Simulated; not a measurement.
# Tl2Nb2O4, LDA: a self-consistent calculation at fixed positions

Program: an electronic-structure code (development build), plane waves with its own PAW datasets. The cell is a known structure type with other elements put in, at an estimated volume. It was generated, and needn't be a real material.

## Input

Lengths are in Å, energies in eV and positions fractional. Keys for the starting density, mixing and convergence are left out.

```yaml
crystal:
  lattice:
    - [1.697107, 2.939474, 0.0]
    - [-1.697107, 2.939474, 0.0]
    - [0.0, 0.0, 13.003942]
  atoms:
    - { symbol: Tl, position: [0.3333, 0.3334, 0.25] }
    - { symbol: Tl, position: [0.6666, 0.6667, 0.75] }
    - { symbol: Nb, position: [0.0, 0.0, 0.0], spin: 1, spin_axis: [0.08373, 0.9849, -0.1515] }
    - { symbol: Nb, position: [0.0, 0.0, 0.5], spin: 1, spin_axis: [-0.82295, -0.40062, 0.4028] }
    - { symbol: O, position: [0.3333, 0.3334, 0.0818] }
    - { symbol: O, position: [0.6666, 0.6667, 0.5818] }
    - { symbol: O, position: [0.3333, 0.3334, 0.4182] }
    - { symbol: O, position: [0.6667, 0.6667, 0.9182] }
kpoints:
  mp_grid: { grid: [6, 6, 2], shift: [0.0, 0.0, 0.5] }
magnetization:
  noncollinear: true
  spin_orbit: false
scf:
  occupations: { method: fermi_dirac }
hamiltonian:
  pseudopotentials: { kind: paw }
  xc: lda
basis:
  ecutwfc: 420
```

## Result

- Free energy: -33399.3269 eV per cell, -4174.9159 eV per atom (its zero depends on the PAW datasets)
- Energy extrapolated to zero smearing: -33399.2323 eV per cell
- Valence electrons: 76
- k-points at the start of the run: 36
- Spin: spinor wavefunctions, with every site's spin moment under 0.01 μB

Electrons near each atom are the smooth valence density's integral over a sphere (radii in Å: Tl 1.40, Nb 1.40, O 0.95). The spheres may overlap, only waves up to 11 Å⁻¹ are summed, and the values aren't ionic charges.

| Atom | Electrons |
|---|---|
| Tl 1 | 11.38 |
| Tl 2 | 11.38 |
| Nb 3 | 11.20 |
| Nb 4 | 11.20 |
| O 5 | 5.64 |
| O 6 | 5.64 |
| O 7 | 5.64 |
| O 8 | 5.64 |

Long-wave Fourier components of the smooth valence density, as its integral over the cell times exp(-iG·r), in electrons:

| h k l | d, Å | Re | Im |
|---|---|---|---|
| 0 0 2 | 6.502 | 11.3 | 0.00 |
| 0 0 4 | 3.251 | 20.9 | 0.00 |
| 0 1 0 | 2.939 | -2.34 | 0.00 |
| 1 0 0 | 2.939 | -2.34 | 0.00 |
| 1 1 0 | 2.939 | -2.33 | 0.00 |
| 0 1 1 | 2.867 | -18.7 | 0.01 |
| 0 1 -1 | 2.867 | 18.7 | -0.01 |
| 1 0 1 | 2.867 | -18.7 | 0.00 |
| 1 0 -1 | 2.867 | 18.7 | 0.01 |
| 1 1 1 | 2.867 | 18.7 | 0.00 |
| 1 1 -1 | 2.867 | -18.7 | 0.00 |
| 0 1 2 | 2.679 | 13.6 | 0.00 |
| 0 1 -2 | 2.679 | 13.6 | 0.00 |
| 1 0 2 | 2.679 | 13.6 | 0.00 |

This state isn't known to be the ground state.
